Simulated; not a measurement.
# Sb2YbMg2, PBE: a self-consistent calculation at fixed positions

Program: an electronic-structure code (development build), plane waves with its own PAW datasets. The cell is strained, with displaced atoms. It was generated, and needn't be a real material.

## Input

Lengths are in Å, energies in eV and positions fractional. Keys for the starting density, mixing and convergence are left out.

```yaml
crystal:
  lattice:
    - [4.517861, 0.05618, -0.016179]
    - [-2.210277, 3.908939, -0.006737]
    - [-0.026234, -0.02776, 7.236049]
  atoms:
    - { symbol: Sb, position: [0.657286, 0.348118, 0.241397] }
    - { symbol: Sb, position: [0.359473, 0.686051, 0.756212] }
    - { symbol: Yb, position: [0.994918, 0.014339, 0.009113] }
    - { symbol: Mg, position: [0.621931, 0.324407, 0.637919] }
    - { symbol: Mg, position: [0.315613, 0.644645, 0.379595] }
kpoints:
  mp_grid: { grid: [5, 5, 3], shift: [0.5, 0.5, 0.0] }
magnetization:
  spin_polarized: false
scf:
  occupations: { method: fermi_dirac }
  lower_state_search: "off"
hamiltonian:
  pseudopotentials: { kind: paw }
  xc: pbe
basis:
  ecutwfc: 420
```

## Result

- Free energy: -30614.5343 eV per cell, -6122.9069 eV per atom (its zero depends on the PAW datasets)
- Energy extrapolated to zero smearing: -30614.5019 eV per cell
- Valence electrons: 74
- k-points at the start of the run: 38
- Spin: not polarised

Electrons near each atom are the smooth valence density's integral over a sphere (radii in Å: Sb 1.40, Yb 1.40, Mg 1.40). The spheres may overlap, only waves up to 11 Å⁻¹ are summed, and the values aren't ionic charges.

| Atom | Electrons |
|---|---|
| Sb 1 | 13.36 |
| Sb 2 | 13.39 |
| Yb 3 | 22.05 |
| Mg 4 | 9.07 |
| Mg 5 | 9.04 |

Long-wave Fourier components of the smooth valence density, as its integral over the cell times exp(-iG·r), in electrons:

| h k l | d, Å | Re | Im |
|---|---|---|---|
| 0 0 1 | 7.236 | 10.7 | -0.56 |
| 1 0 0 | 3.960 | -2.97 | -0.46 |
| 0 1 0 | 3.936 | -0.21 | -1.35 |
| 1 -1 0 | 3.877 | 3.62 | 1.20 |
| 0 0 2 | 3.618 | -3.31 | -2.31 |
| 1 0 -1 | 3.489 | 15.5 | 6.31 |
| 0 1 -1 | 3.469 | 31.0 | -3.11 |
| 1 0 1 | 3.459 | 30.3 | -1.59 |
| 0 1 1 | 3.447 | 14.5 | -0.21 |
| 1 -1 -1 | 3.420 | 29.1 | 3.05 |
| 1 -1 1 | 3.414 | 13.2 | 0.61 |
| 1 0 -2 | 2.684 | 13.4 | -1.54 |
| 0 1 -2 | 2.674 | 35.7 | 1.70 |
| 1 0 2 | 2.658 | 37.1 | -0.65 |

This state isn't known to be the ground state.
